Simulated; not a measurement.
# Br8Pa2, a composed functional: a self-consistent calculation at fixed positions

Program: an electronic-structure code (development build), plane waves with its own PAW datasets. The cell is strained, with displaced atoms. It was generated, and needn't be a real material.

## Input

Lengths are in Å, energies in eV and positions fractional. Keys for the starting density, mixing and convergence are left out.

```yaml
crystal:
  lattice:
    - [-4.50364, 4.488571, 3.959044]
    - [4.475952, -4.480701, 3.919612]
    - [4.404283, 4.381344, -3.950317]
  atoms:
    - { symbol: Br, position: [0.373612, 0.810748, 0.561188] }
    - { symbol: Br, position: [0.780754, 0.736133, 0.433691] }
    - { symbol: Br, position: [0.765196, 0.802137, 0.924964] }
    - { symbol: Br, position: [0.804064, 0.351167, 0.048567] }
    - { symbol: Br, position: [0.639272, 0.193954, 0.439847] }
    - { symbol: Br, position: [0.195057, 0.634399, 0.950485] }
    - { symbol: Br, position: [0.259353, 0.212476, 0.059725] }
    - { symbol: Br, position: [0.181117, 0.236192, 0.550846] }
    - { symbol: Pa, position: [0.123188, 0.881812, 0.23313] }
    - { symbol: Pa, position: [0.869769, 0.122258, 0.741932] }
kpoints:
  mp_grid: { grid: [3, 3, 3], shift: [0.0, 0.5, 0.0] }
magnetization:
  spin_polarized: false
scf:
  occupations: { method: fermi_dirac }
  lower_state_search: "off"
hamiltonian:
  pseudopotentials: { kind: paw }
  xc: { exchange: b88, correlation: pbe }
basis:
  ecutwfc: 420
```

## Result

- Free energy: -49771.8830 eV per cell, -4977.1883 eV per atom (its zero depends on the PAW datasets)
- Energy extrapolated to zero smearing: -49771.5849 eV per cell
- Valence electrons: 82
- k-points at the start of the run: 14
- Spin: not polarised

Electrons near each atom are the smooth valence density's integral over a sphere (radii in Å: Br 1.40, Pa 1.40). The spheres may overlap, only waves up to 11 Å⁻¹ are summed, and the values aren't ionic charges.

| Atom | Electrons |
|---|---|
| Br 1 | 6.13 |
| Br 2 | 6.13 |
| Br 3 | 6.21 |
| Br 4 | 6.15 |
| Br 5 | 6.16 |
| Br 6 | 6.17 |
| Br 7 | 6.15 |
| Br 8 | 6.17 |
| Pa 9 | 9.70 |
| Pa 10 | 9.71 |

Long-wave Fourier components of the smooth valence density, as its integral over the cell times exp(-iG·r), in electrons:

| h k l | d, Å | Re | Im |
|---|---|---|---|
| 1 -1 0 | 6.346 | 0.82 | 0.78 |
| 0 0 1 | 6.205 | 0.54 | 0.10 |
| 1 0 -1 | 5.913 | 16.0 | -2.05 |
| 1 0 0 | 5.895 | 13.2 | 1.00 |
| 0 1 -1 | 5.885 | -13.3 | 0.07 |
| 0 1 0 | 5.873 | 13.9 | -0.69 |
| 1 -1 -1 | 4.439 | 19.1 | -1.16 |
| 1 -1 1 | 4.434 | -19.7 | -2.29 |
| 1 1 -1 | 3.939 | 1.26 | 2.62 |
| 2 -1 -1 | 3.581 | 0.77 | -0.84 |
| 2 -1 0 | 3.576 | 0.70 | -0.09 |
| 1 -2 1 | 3.562 | -1.40 | -1.19 |
| 1 -2 0 | 3.561 | -0.18 | -0.79 |
| 1 0 -2 | 3.527 | 2.33 | 0.29 |

This state isn't known to be the ground state.
